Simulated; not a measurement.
# Y2Se6Ag2Ba2, a composed functional: a self-consistent calculation at fixed positions

Program: an electronic-structure code (development build), plane waves with its own PAW datasets. The cell is strained, with displaced atoms. It was generated, and needn't be a real material.

## Input

Lengths are in Å, energies in eV and positions fractional. Keys for the starting density, mixing and convergence are left out.

```yaml
crystal:
  lattice:
    - [4.162993, -0.145402, -0.051804]
    - [2.322117, -7.059521, -0.034252]
    - [0.129981, -0.012659, -10.466776]
  atoms:
    - { symbol: "Y", position: [0.014943, 0.990021, 0.00952] }
    - { symbol: "Y", position: [0.008092, 0.999411, 0.494174] }
    - { symbol: Se, position: [0.628537, 0.708798, 0.960808] }
    - { symbol: Se, position: [0.350825, 0.273381, 0.452825] }
    - { symbol: Se, position: [0.359289, 0.279103, 0.044067] }
    - { symbol: Se, position: [0.630359, 0.740148, 0.549397] }
    - { symbol: Ag, position: [0.533725, 0.953788, 0.757432] }
    - { symbol: Ag, position: [0.471991, 0.029615, 0.26418] }
    - { symbol: Se, position: [0.061791, 0.859927, 0.253741] }
    - { symbol: Se, position: [0.914321, 0.158421, 0.757008] }
    - { symbol: Ba, position: [0.250438, 0.498124, 0.750132] }
    - { symbol: Ba, position: [0.780668, 0.502981, 0.264819] }
kpoints:
  mp_grid: { grid: [5, 3, 2], shift: [0.0, 0.0, 0.0] }
magnetization:
  spin_polarized: false
scf:
  occupations: { method: fermi_dirac, width: 0.0305 }
  lower_state_search: "off"
hamiltonian:
  pseudopotentials: { kind: paw }
  xc: { exchange: { b88: 0.31, rpw86: 0.69 }, correlation: pbe }
basis:
  ecutwfc: 420
```

## Result

- Free energy: -67996.9007 eV per cell, -5666.4084 eV per atom (its zero depends on the PAW datasets)
- Energy extrapolated to zero smearing: -67996.9007 eV per cell
- Valence electrons: 176
- k-points at the start of the run: 16
- Spin: not polarised

Electrons near each atom are the smooth valence density's integral over a sphere (radii in Å: Y 1.40, Se 1.40, Ag 1.40, Ba 1.40). The spheres may overlap, only waves up to 11 Å⁻¹ are summed, and the values aren't ionic charges.

| Atom | Electrons |
|---|---|
| Y 1 | 8.86 |
| Y 2 | 8.90 |
| Se 3 | 15.11 |
| Se 4 | 15.16 |
| Se 5 | 15.07 |
| Se 6 | 15.16 |
| Ag 7 | 18.21 |
| Ag 8 | 18.34 |
| Se 9 | 15.45 |
| Se 10 | 15.26 |
| Ba 11 | 7.35 |
| Ba 12 | 7.36 |

Long-wave Fourier components of the smooth valence density, as its integral over the cell times exp(-iG·r), in electrons:

| h k l | d, Å | Re | Im |
|---|---|---|---|
| 0 0 1 | 10.464 | -0.89 | -1.11 |
| 0 1 0 | 6.974 | 44.4 | 1.26 |
| 0 1 1 | 5.806 | -3.57 | -2.37 |
| 0 1 -1 | 5.800 | -2.82 | 2.36 |
| 0 0 2 | 5.232 | -9.86 | 6.12 |
| 0 1 2 | 4.188 | -24.1 | 2.57 |
| 0 1 -2 | 4.183 | -29.4 | -2.92 |
| 1 1 0 | 4.059 | -27.4 | -2.53 |
| 1 0 0 | 3.908 | -25.0 | -0.47 |
| 1 1 1 | 3.816 | 17.2 | 0.33 |
| 1 1 -1 | 3.754 | -10.1 | -1.93 |
| 1 0 1 | 3.689 | -17.8 | -2.25 |
| 1 0 -1 | 3.634 | 17.6 | 3.09 |
| 0 0 3 | 3.488 | 4.36 | -2.77 |

This state isn't known to be the ground state.
